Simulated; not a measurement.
# Pd5TlSe, r2SCAN: a self-consistent calculation at fixed positions

Program: an electronic-structure code (development build), plane waves with its own PAW datasets. The cell is a crystal's, with a point defect. It was generated, and needn't be a real material.

## Input

Lengths are in Å, energies in eV and positions fractional. Keys for the starting density, mixing and convergence are left out.

```yaml
crystal:
  lattice:
    - [4.180062, 0.116336, -0.016538]
    - [0.116336, 4.123499, 0.130738]
    - [-0.029047, 0.229621, 7.092767]
  atoms:
    - { symbol: Pd, position: [0.493724, 0.979135, 0.721669] }
    - { symbol: Pd, position: [0.977442, 0.51217, 0.727571] }
    - { symbol: Pd, position: [0.492468, 0.018634, 0.286016] }
    - { symbol: Tl, position: [0.961557, 0.512589, 0.253107] }
    - { symbol: Pd, position: [0.947063, 0.986714, 0.004412] }
    - { symbol: Pd, position: [0.484747, 0.46416, 0.013083] }
    - { symbol: Se, position: [0.969781, 0.990095, 0.489083] }
kpoints:
  mp_grid: { grid: [4, 5, 3], shift: [0.5, 0.0, 0.0] }
magnetization:
  spin_polarized: false
scf:
  occupations: { method: fermi_dirac }
  lower_state_search: "off"
hamiltonian:
  pseudopotentials: { kind: paw }
  xc: r2scan
total_charge: -1
basis:
  ecutwfc: 500
```

## Result

- Free energy: -51848.5418 eV per cell, -7406.9345 eV per atom (its zero depends on the PAW datasets)
- Energy extrapolated to zero smearing: -51848.4765 eV per cell
- Valence electrons: 120
- k-points at the start of the run: 30
- Spin: not polarised

Electrons near each atom are the smooth valence density's integral over a sphere (radii in Å: Pd 1.40, Tl 1.40, Se 1.40). The spheres may overlap, only waves up to 11 Å⁻¹ are summed, and the values aren't ionic charges.

| Atom | Electrons |
|---|---|
| Pd 1 | 17.32 |
| Pd 2 | 17.36 |
| Pd 3 | 17.55 |
| Tl 4 | 11.65 |
| Pd 5 | 17.45 |
| Pd 6 | 17.46 |
| Se 7 | 15.41 |

Long-wave Fourier components of the smooth valence density, as its integral over the cell times exp(-iG·r), in electrons:

| h k l | d, Å | Re | Im |
|---|---|---|---|
| 0 0 1 | 7.082 | 9.23 | 2.38 |
| 1 0 0 | 4.175 | 6.27 | 8.68 |
| 0 1 0 | 4.112 | 18.0 | 0.81 |
| 0 1 1 | 3.660 | -18.8 | -7.69 |
| 1 0 -1 | 3.614 | -9.31 | -4.09 |
| 1 0 1 | 3.580 | -8.90 | 5.54 |
| 0 0 2 | 3.541 | -6.90 | -3.48 |
| 0 1 -1 | 3.461 | -10.9 | 2.30 |
| 1 1 0 | 3.016 | -9.43 | 8.16 |
| 1 -1 0 | 2.850 | -6.97 | -2.65 |
| 1 1 1 | 2.815 | 19.5 | -0.79 |
| 0 1 2 | 2.773 | 8.22 | 4.02 |
| 1 1 -1 | 2.736 | 13.4 | 11.9 |
| 1 0 -2 | 2.715 | 12.8 | 3.38 |

This state isn't known to be the ground state.
